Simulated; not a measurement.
# Rh4Nb4As4, PBE: a self-consistent calculation at fixed positions

Program: an electronic-structure code (development build), plane waves with its own PAW datasets. The cell is a known structure type with other elements put in, then strained and with its atoms displaced. It was generated, and needn't be a real material.

## Input

Lengths are in Å, energies in eV and positions fractional. Keys for the starting density, mixing and convergence are left out.

```yaml
crystal:
  lattice:
    - [6.346467, 0.1532, 0.000657]
    - [0.092297, 3.777569, -0.023068]
    - [0.000766, -0.04466, 7.589489]
  atoms:
    - { symbol: Rh, position: [0.860738, 0.247964, 0.080076] }
    - { symbol: Rh, position: [0.643098, 0.734063, 0.566337] }
    - { symbol: Rh, position: [0.343833, 0.288319, 0.446917] }
    - { symbol: Rh, position: [0.13371, 0.751725, 0.953169] }
    - { symbol: Nb, position: [0.984914, 0.283831, 0.717737] }
    - { symbol: Nb, position: [0.525699, 0.738036, 0.222494] }
    - { symbol: Nb, position: [0.497758, 0.240628, 0.789799] }
    - { symbol: Nb, position: [0.050102, 0.723842, 0.313641] }
    - { symbol: As, position: [0.231539, 0.28186, 0.125828] }
    - { symbol: As, position: [0.277664, 0.796274, 0.639916] }
    - { symbol: As, position: [0.751906, 0.201457, 0.371618] }
    - { symbol: As, position: [0.753332, 0.715715, 0.896578] }
kpoints:
  mp_grid: { grid: [3, 5, 3], shift: [0.5, 0.0, 0.0] }
magnetization:
  spin_polarized: false
scf:
  occupations: { method: fermi_dirac }
  lower_state_search: "off"
hamiltonian:
  pseudopotentials: { kind: paw }
  xc: pbe
basis:
  ecutwfc: 420
```

## Result

- Free energy: -63249.1656 eV per cell, -5270.7638 eV per atom (its zero depends on the PAW datasets)
- Energy extrapolated to zero smearing: -63249.0110 eV per cell
- Valence electrons: 180
- k-points at the start of the run: 23
- Spin: not polarised

Electrons near each atom are the smooth valence density's integral over a sphere (radii in Å: Rh 1.40, Nb 1.40, As 1.40). The spheres may overlap, only waves up to 11 Å⁻¹ are summed, and the values aren't ionic charges.

| Atom | Electrons |
|---|---|
| Rh 1 | 16.85 |
| Rh 2 | 16.72 |
| Rh 3 | 16.74 |
| Rh 4 | 16.79 |
| Nb 5 | 11.39 |
| Nb 6 | 11.44 |
| Nb 7 | 11.52 |
| Nb 8 | 11.52 |
| As 9 | 14.89 |
| As 10 | 14.84 |
| As 11 | 14.74 |
| As 12 | 14.77 |

Long-wave Fourier components of the smooth valence density, as its integral over the cell times exp(-iG·r), in electrons:

| h k l | d, Å | Re | Im |
|---|---|---|---|
| 0 0 1 | 7.589 | -0.04 | -2.12 |
| 1 0 0 | 6.341 | 1.20 | -0.86 |
| 1 0 1 | 4.867 | 25.2 | -2.19 |
| 1 0 -1 | 4.864 | 25.1 | 6.38 |
| 0 0 2 | 3.795 | 6.83 | -1.49 |
| 0 1 0 | 3.774 | -5.32 | 0.38 |
| 0 1 -1 | 3.396 | 14.8 | -0.69 |
| 0 1 1 | 3.363 | -20.4 | 1.70 |
| 1 1 0 | 3.315 | -0.73 | -2.05 |
| 1 0 2 | 3.257 | -11.8 | 1.85 |
| 1 0 -2 | 3.255 | 17.0 | -0.85 |
| 1 -1 0 | 3.176 | -1.22 | 5.09 |
| 2 0 0 | 3.170 | -23.9 | -3.87 |
| 1 1 -1 | 3.049 | -6.04 | 2.37 |

This state isn't known to be the ground state.
